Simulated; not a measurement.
# CdMgC2O6, PBE: a self-consistent calculation at fixed positions

Program: an electronic-structure code (development build), plane waves with its own PAW datasets. The cell matches entry 9000106 of the Crystallography Open Database, at 1.029 times its volume per atom.

## Input

Lengths are in Å, energies in eV and positions fractional. Keys for the starting density, mixing and convergence are left out.

```yaml
crystal:
  lattice:
    - [2.411511, 4.176857, 0.0]
    - [-2.411511, 4.176857, 0.0]
    - [0.0, -2.784571, 5.2639]
  atoms:
    - { symbol: Cd, position: [0.0, 0.0, 0.0] }
    - { symbol: Mg, position: [0.5, 0.5, 0.5] }
    - { symbol: C, position: [0.2435, 0.2435, 0.7305] }
    - { symbol: C, position: [0.7565, 0.7565, 0.2695] }
    - { symbol: O, position: [0.7618, 0.7662, 0.8367] }
    - { symbol: O, position: [0.3087, 0.7618, 0.8367] }
    - { symbol: O, position: [0.7662, 0.3087, 0.8367] }
    - { symbol: O, position: [0.2382, 0.2338, 0.1633] }
    - { symbol: O, position: [0.6913, 0.2382, 0.1633] }
    - { symbol: O, position: [0.2338, 0.6913, 0.1633] }
kpoints:
  mp_grid: { grid: [5, 5, 4], shift: [0.5, 0.5, 0.5] }
magnetization:
  spin_polarized: false
scf:
  occupations: { method: fermi_dirac }
  lower_state_search: "off"
hamiltonian:
  pseudopotentials: { kind: paw }
  xc: pbe
basis:
  ecutwfc: 420
```

## Result

- Free energy: -14048.2777 eV per cell, -1404.8278 eV per atom (its zero depends on the PAW datasets)
- Energy extrapolated to zero smearing: -14048.1948 eV per cell
- Valence electrons: 74
- k-points at the start of the run: 50
- Spin: not polarised

Electrons near each atom are the smooth valence density's integral over a sphere (radii in Å: Cd 1.40, Mg 1.40, C 1.06, O 0.95). The spheres may overlap, only waves up to 11 Å⁻¹ are summed, and the values aren't ionic charges.

| Atom | Electrons |
|---|---|
| Cd 1 | 22.49 |
| Mg 2 | 9.11 |
| C 3 | 2.80 |
| C 4 | 2.80 |
| O 5 | 5.65 |
| O 6 | 5.65 |
| O 7 | 5.65 |
| O 8 | 5.65 |
| O 9 | 5.65 |
| O 10 | 5.65 |

Long-wave Fourier components of the smooth valence density, as its integral over the cell times exp(-iG·r), in electrons:

| h k l | d, Å | Re | Im |
|---|---|---|---|
| 0 0 1 | 5.264 | 24.7 | 0.00 |
| 1 0 0 | 4.038 | 5.94 | 0.00 |
| 1 1 -1 | 4.038 | 5.94 | 0.00 |
| 0 1 0 | 4.038 | 5.94 | 0.00 |
| 1 0 -1 | 3.692 | 25.4 | 0.00 |
| 0 1 -1 | 3.692 | 25.4 | 0.00 |
| 1 1 0 | 3.692 | 25.4 | 0.00 |
| 1 0 1 | 2.869 | 14.8 | 0.00 |
| 1 1 -2 | 2.869 | 14.8 | 0.00 |
| 0 1 1 | 2.869 | 14.8 | 0.00 |
| 0 0 2 | 2.632 | 4.09 | 0.00 |
| 1 0 -2 | 2.519 | 13.5 | 0.00 |
| 0 1 -2 | 2.519 | 13.5 | 0.00 |
| 1 1 1 | 2.519 | 13.5 | 0.00 |

This state isn't known to be the ground state.
